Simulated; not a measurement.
# Tl2HgGeSe4, a composed functional: a self-consistent calculation at fixed positions

Program: an electronic-structure code (development build), plane waves with its own PAW datasets. The cell is a known structure type with other elements put in, then strained and with its atoms displaced. It was generated, and needn't be a real material.

## Input

Lengths are in Å, energies in eV and positions fractional. Keys for the starting density, mixing and convergence are left out.

```yaml
crystal:
  lattice:
    - [-3.983428, 4.04552, 3.391931]
    - [3.973194, -4.029307, 3.360661]
    - [4.010423, 4.056302, -3.372761]
  atoms:
    - { symbol: Tl, position: [0.522459, 0.053253, 0.480473] }
    - { symbol: Tl, position: [0.991654, 0.525126, 0.527784] }
    - { symbol: Hg, position: [0.518767, 0.495696, 0.022474] }
    - { symbol: Ge, position: [0.93073, 0.964642, 0.921842] }
    - { symbol: Se, position: [0.409202, 0.427758, 0.345956] }
    - { symbol: Se, position: [0.590128, 0.99416, 0.009773] }
    - { symbol: Se, position: [0.065497, 0.0442, 0.611484] }
    - { symbol: Se, position: [0.923065, 0.588466, 0.00676] }
kpoints:
  mp_grid: { grid: [4, 4, 3], shift: [0.0, 0.0, 0.0] }
magnetization:
  spin_polarized: false
scf:
  occupations: { method: tetrahedron }
  lower_state_search: "off"
hamiltonian:
  pseudopotentials: { kind: paw }
  xc: { exchange: { b88: 0.65, pbe: 0.35 }, correlation: pbesol }
basis:
  ecutwfc: 420
```

## Result

- Free energy: -63072.9426 eV per cell, -7884.1178 eV per atom (its zero depends on the PAW datasets)
- Valence electrons: 124
- k-points at the start of the run: 26
- Spin: not polarised

Electrons near each atom are the smooth valence density's integral over a sphere (radii in Å: Tl 1.40, Hg 1.40, Ge 1.40, Se 1.40). The spheres may overlap, only waves up to 11 Å⁻¹ are summed, and the values aren't ionic charges.

| Atom | Electrons |
|---|---|
| Tl 1 | 11.19 |
| Tl 2 | 11.19 |
| Hg 3 | 18.62 |
| Ge 4 | 12.62 |
| Se 5 | 14.93 |
| Se 6 | 14.86 |
| Se 7 | 14.90 |
| Se 8 | 14.95 |

Long-wave Fourier components of the smooth valence density, as its integral over the cell times exp(-iG·r), in electrons:

| h k l | d, Å | Re | Im |
|---|---|---|---|
| 0 0 1 | 5.706 | 16.3 | -0.17 |
| 1 -1 0 | 5.668 | 17.6 | -8.51 |
| 1 0 0 | 5.199 | -4.19 | 9.84 |
| 0 1 -1 | 5.175 | -2.82 | -5.66 |
| 1 0 -1 | 5.163 | -5.63 | -1.66 |
| 0 1 0 | 5.148 | -2.62 | -1.64 |
| 1 -1 1 | 4.051 | 8.94 | 1.16 |
| 1 -1 -1 | 3.992 | 6.72 | -0.98 |
| 1 1 -1 | 3.376 | -7.79 | 3.40 |
| 1 0 1 | 3.196 | -10.2 | 44.9 |
| 0 1 -2 | 3.188 | -1.45 | 12.2 |
| 2 -1 0 | 3.186 | 0.29 | -26.9 |
| 1 -2 1 | 3.171 | -13.9 | 42.8 |
| 1 0 -2 | 3.171 | -1.30 | 29.8 |

This state isn't known to be the ground state.
